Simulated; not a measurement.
# Cr2F8Sr2, PBE: a self-consistent calculation at fixed positions

Program: an electronic-structure code (development build), plane waves with its own PAW datasets. The cell is a slab in vacuum. It was generated, and needn't be a real material.

## Input

Lengths are in Å, energies in eV and positions fractional. Keys for the starting density, mixing and convergence are left out.

```yaml
crystal:
  lattice:
    - [6.852804, 0.0, 0.0]
    - [2.125922, -5.063906, 0.0]
    - [0.0, 0.0, 13.221046]
  atoms:
    - { symbol: Cr, position: [0.052297, 0.97762, 0.050478] }
    - { symbol: Cr, position: [0.27085, 0.364199, 0.237603] }
    - { symbol: F, position: [0.00807, 0.311218, 0.214152] }
    - { symbol: F, position: [0.54812, 0.023984, 0.259543] }
    - { symbol: F, position: [0.15707, 0.593076, 0.352938] }
    - { symbol: F, position: [0.392074, 0.487846, 0.116306] }
    - { symbol: F, position: [0.779729, 0.289771, 0.026791] }
    - { symbol: F, position: [0.330634, 0.005186, 0.068356] }
    - { symbol: F, position: [0.942933, 0.847623, 0.164813] }
    - { symbol: F, position: [0.605436, 0.507382, 0.307803] }
    - { symbol: Sr, position: [0.876827, 0.05957, 0.327522] }
    - { symbol: Sr, position: [0.662304, 0.670119, 0.142354] }
kpoints:
  mp_grid: { grid: [3, 4, 1], shift: [0.0, 0.0, 0.0] }
magnetization:
  spin_polarized: false
scf:
  occupations: { method: fermi_dirac }
  lower_state_search: "off"
hamiltonian:
  pseudopotentials: { kind: paw }
  xc: pbe
basis:
  ecutwfc: 420
```

## Result

- Free energy: -20316.4791 eV per cell, -1693.0399 eV per atom (its zero depends on the PAW datasets)
- Energy extrapolated to zero smearing: -20316.1702 eV per cell
- Valence electrons: 104
- k-points at the start of the run: 7
- Spin: not polarised

Electrons near each atom are the smooth valence density's integral over a sphere (radii in Å: Cr 1.40, F 0.96, Sr 1.40). The spheres may overlap, only waves up to 11 Å⁻¹ are summed, and the values aren't ionic charges.

| Atom | Electrons |
|---|---|
| Cr 1 | 13.19 |
| Cr 2 | 13.27 |
| F 3 | 6.72 |
| F 4 | 6.70 |
| F 5 | 6.69 |
| F 6 | 6.67 |
| F 7 | 6.67 |
| F 8 | 6.67 |
| F 9 | 6.73 |
| F 10 | 6.67 |
| Sr 11 | 8.00 |
| Sr 12 | 8.06 |

Long-wave Fourier components of the smooth valence density, as its integral over the cell times exp(-iG·r), in electrons:

| h k l | d, Å | Re | Im |
|---|---|---|---|
| 0 0 1 | 13.221 | 32.0 | -73.8 |
| 0 0 2 | 6.611 | -20.1 | -21.6 |
| 1 0 0 | 6.319 | 9.00 | -5.06 |
| 1 0 1 | 5.701 | 0.43 | -4.46 |
| 1 0 -1 | 5.701 | 9.52 | 0.35 |
| 0 1 0 | 5.064 | 0.89 | -8.33 |
| 1 1 0 | 5.010 | 12.1 | 4.79 |
| 0 1 1 | 4.729 | 5.11 | 4.07 |
| 0 1 -1 | 4.729 | 17.5 | -8.04 |
| 1 1 1 | 4.684 | 19.6 | -10.6 |
| 1 1 -1 | 4.684 | 0.83 | -12.1 |
| 1 0 2 | 4.568 | 2.68 | 1.08 |
| 1 0 -2 | 4.568 | 11.2 | 2.47 |
| 0 0 3 | 4.407 | 10.7 | -3.05 |

This state isn't known to be the ground state.
